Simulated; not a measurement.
# CrCaF6, PBE with spin-orbit coupling: a self-consistent calculation at fixed positions

Program: an electronic-structure code (development build), plane waves with its own PAW datasets. The cell is strained, with displaced atoms. It was generated, and needn't be a real material.

## Input

Lengths are in Å, energies in eV and positions fractional. Keys for the starting density, mixing and convergence are left out.

```yaml
crystal:
  lattice:
    - [2.675388, 4.670878, -0.027262]
    - [-2.687846, 4.678071, 0.001045]
    - [-0.020874, -3.129699, 4.752893]
  atoms:
    - { symbol: Cr, position: [0.999086, 0.019727, 0.999961], spin: 3, spin_axis: [-0.43513, -0.83372, 0.33996] }
    - { symbol: Ca, position: [0.473593, 0.502047, 0.48517] }
    - { symbol: F, position: [0.19887, 0.626293, 0.759864] }
    - { symbol: F, position: [0.917653, 0.228825, 0.782204] }
    - { symbol: F, position: [0.628708, 0.950909, 0.766924] }
    - { symbol: F, position: [0.809621, 0.359828, 0.224589] }
    - { symbol: F, position: [0.076342, 0.779293, 0.210113] }
    - { symbol: F, position: [0.353625, 0.082064, 0.219262] }
kpoints:
  mp_grid: { grid: [4, 4, 4], shift: [0.5, 0.5, 0.5] }
magnetization:
  noncollinear: true
  spin_orbit: true
scf:
  occupations: { method: fermi_dirac }
hamiltonian:
  pseudopotentials: { kind: paw_fr }
  xc: pbe
basis:
  ecutwfc: 420
```

## Result

- Free energy: -10052.3878 eV per cell, -1256.5485 eV per atom (its zero depends on the PAW datasets)
- Energy extrapolated to zero smearing: -10052.2988 eV per cell
- Valence electrons: 66
- k-points at the start of the run: 64
- Spin: spinor wavefunctions
- Total spin moment of the cell: about (-1.4, -1.3, -0.5) μB

Electrons near each atom are the smooth valence density's integral over a sphere (radii in Å: Cr 1.40, Ca 1.40, F 0.96). The spheres may overlap, only waves up to 11 Å⁻¹ are summed, and the values aren't ionic charges. The spin moments are the program's own, under a smooth weight round each atom that overlaps its neighbours', so an atom can show some of a neighbour's spin and they needn't add up to the total.

| Atom | Electrons | Spin moment (x, y, z), μB |
|---|---|---|
| Cr 1 | 14.79 | -1.27, -1.17, -0.46 |
| Ca 2 | 8.40 | 0.00, 0.00, 0.00 |
| F 3 | 6.68 | -0.05, -0.05, -0.02 |
| F 4 | 6.71 | -0.11, -0.10, -0.04 |
| F 5 | 6.68 | -0.07, -0.07, -0.03 |
| F 6 | 6.71 | -0.12, -0.11, -0.04 |
| F 7 | 6.70 | -0.07, -0.07, -0.03 |
| F 8 | 6.73 | -0.12, -0.11, -0.04 |

Long-wave Fourier components of the smooth valence density, as its integral over the cell times exp(-iG·r), in electrons:

| h k l | d, Å | Re | Im |
|---|---|---|---|
| 0 0 1 | 4.744 | 10.1 | -0.41 |
| 1 1 -1 | 4.448 | 11.3 | -2.18 |
| 0 1 0 | 4.435 | 8.82 | -2.82 |
| 1 0 0 | 4.402 | 11.2 | -1.52 |
| 1 0 -1 | 3.912 | 22.2 | 1.47 |
| 1 1 0 | 3.897 | 19.1 | 0.44 |
| 0 1 -1 | 3.886 | 20.1 | -2.41 |
| 1 1 -2 | 2.839 | 12.2 | -1.92 |
| 0 1 1 | 2.836 | 13.3 | -1.34 |
| 1 0 1 | 2.809 | 12.3 | 0.63 |
| 1 2 -1 | 2.698 | -0.17 | -1.12 |
| 2 1 -1 | 2.691 | 1.76 | 0.58 |
| 1 -1 0 | 2.682 | -2.39 | 2.07 |
| 1 0 -2 | 2.440 | 0.59 | 0.73 |

This state isn't known to be the ground state.
